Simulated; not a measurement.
# CrSe2, ωPBEh: a self-consistent calculation at fixed positions

Program: an electronic-structure code (development build), plane waves with its own PAW datasets. The cell is a crystal's, with a point defect. It was generated, and needn't be a real material.

## Input

Lengths are in Å, energies in eV and positions fractional. Keys for the starting density, mixing and convergence are left out.

```yaml
crystal:
  lattice:
    - [1.841043, 3.261492, 0.035615]
    - [-1.862109, 3.273655, 0.000713]
    - [-1.788799, 1.135104, 7.184343]
  atoms:
    - { symbol: Cr, position: [0.958337, 0.027819, 0.985683], spin: 3.0 }
    - { symbol: Se, position: [0.266424, 0.499794, 0.810458] }
    - { symbol: Se, position: [0.748902, 0.5206, 0.200571] }
kpoints:
  mp_grid: { grid: [3, 4, 2], shift: [0, 0, 0] }
magnetization:
  spin_polarized: true
scf:
  occupations: { method: fermi_dirac }
hamiltonian:
  pseudopotentials: { kind: paw }
  xc: wpbeh
basis:
  ecutwfc: 420
```

## Result

The hybrid ran on the mesh above. Its free energy and density were then corrected to a 6×6×3 mesh, by adding the change that a PBE run showed between the two meshes.

- Free energy: -14319.1400 eV per cell, -4773.0467 eV per atom (its zero depends on the PAW datasets)
- Valence electrons: 46
- k-points at the start of the run: 14
- Spin: collinear
- Total spin moment of the cell: about 2.1 μB

Electrons near each atom are the smooth valence density's integral over a sphere (radii in Å: Cr 1.40, Se 1.40). The spheres may overlap, only waves up to 11 Å⁻¹ are summed, and the values aren't ionic charges. The spin moments are the program's own, from other spheres that don't overlap.

| Atom | Electrons | Spin moment, μB |
|---|---|---|
| Cr 1 | 13.20 | 2.99 |
| Se 2 | 15.04 | -0.33 |
| Se 3 | 14.87 | -0.39 |

Long-wave Fourier components of the smooth valence density, as its integral over the cell times exp(-iG·r), in electrons:

| h k l | d, Å | Re | Im |
|---|---|---|---|
| 0 0 1 | 7.194 | 22.7 | 0.79 |
| 0 0 2 | 3.597 | -8.27 | 3.16 |
| 1 1 0 | 3.225 | 9.46 | 0.91 |
| 0 1 1 | 3.190 | 3.43 | -0.22 |
| 1 0 0 | 3.187 | 8.10 | 2.58 |
| 1 1 1 | 3.137 | -11.4 | 4.81 |
| 0 1 0 | 3.104 | -12.7 | -0.25 |
| 1 0 -1 | 3.061 | -11.8 | 1.92 |
| 1 0 1 | 2.787 | 27.2 | 1.50 |
| 1 1 -1 | 2.781 | 28.1 | -1.50 |
| 0 1 2 | 2.759 | 25.2 | -2.17 |
| 1 1 2 | 2.619 | -4.09 | 4.51 |
| 0 1 -1 | 2.600 | 0.25 | -1.96 |
| 1 0 -2 | 2.551 | -3.27 | 0.48 |

This state isn't known to be the ground state.
